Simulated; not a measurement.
# Sr2Er2Pt4, PBE: a self-consistent calculation at fixed positions

Program: an electronic-structure code (development build), plane waves with its own PAW datasets. The cell is a known structure type with other elements put in, at an estimated volume. It was generated, and needn't be a real material.

## Input

Lengths are in Å, energies in eV and positions fractional. Keys for the starting density, mixing and convergence are left out.

```yaml
crystal:
  lattice:
    - [2.331161, 4.037686, 0.0]
    - [-2.331161, 4.037686, 0.0]
    - [0.0, 0.0, 9.26556]
  atoms:
    - { symbol: Sr, position: [0.0, 0.0, 0.0] }
    - { symbol: Sr, position: [0.0, 0.0, 0.5] }
    - { symbol: Er, position: [0.3333, 0.3334, 0.25] }
    - { symbol: Er, position: [0.6666, 0.6667, 0.75] }
    - { symbol: Pt, position: [0.3333, 0.3334, 0.59] }
    - { symbol: Pt, position: [0.6666, 0.6667, 0.09] }
    - { symbol: Pt, position: [0.3333, 0.3334, 0.91] }
    - { symbol: Pt, position: [0.6667, 0.6667, 0.41] }
kpoints:
  mp_grid: { grid: [5, 5, 2], shift: [0.0, 0.0, 0.0] }
magnetization:
  spin_polarized: false
scf:
  occupations: { method: methfessel_paxton, width: 0.1791 }
  lower_state_search: "off"
hamiltonian:
  pseudopotentials: { kind: paw }
  xc: pbe
basis:
  ecutwfc: 420
```

## Result

- Free energy: -81357.1511 eV per cell, -10169.6439 eV per atom (its zero depends on the PAW datasets)
- Energy extrapolated to zero smearing: -81357.0917 eV per cell
- Valence electrons: 136
- k-points at the start of the run: 26
- Spin: not polarised

Electrons near each atom are the smooth valence density's integral over a sphere (radii in Å: Sr 1.40, Er 1.40, Pt 1.40). The spheres may overlap, only waves up to 11 Å⁻¹ are summed, and the values aren't ionic charges.

| Atom | Electrons |
|---|---|
| Sr 1 | 8.41 |
| Sr 2 | 8.41 |
| Er 3 | 20.02 |
| Er 4 | 20.02 |
| Pt 5 | 17.03 |
| Pt 6 | 17.03 |
| Pt 7 | 17.03 |
| Pt 8 | 17.03 |

Long-wave Fourier components of the smooth valence density, as its integral over the cell times exp(-iG·r), in electrons:

| h k l | d, Å | Re | Im |
|---|---|---|---|
| 0 0 2 | 4.633 | 2.66 | 0.00 |
| 0 1 0 | 4.038 | -31.8 | 0.01 |
| 1 0 0 | 4.038 | -31.8 | -0.01 |
| 1 1 0 | 4.038 | -31.7 | 0.00 |
| 0 1 1 | 3.701 | -4.46 | 0.00 |
| 0 1 -1 | 3.701 | 4.46 | 0.00 |
| 1 0 1 | 3.701 | -4.47 | -0.01 |
| 1 0 -1 | 3.701 | 4.46 | 0.00 |
| 1 1 1 | 3.701 | 4.47 | 0.00 |
| 1 1 -1 | 3.701 | -4.46 | -0.01 |
| 0 1 2 | 3.044 | 14.8 | 0.00 |
| 0 1 -2 | 3.044 | 14.8 | 0.00 |
| 1 0 2 | 3.044 | 14.8 | 0.01 |
| 1 0 -2 | 3.044 | 14.8 | 0.00 |

This state isn't known to be the ground state.
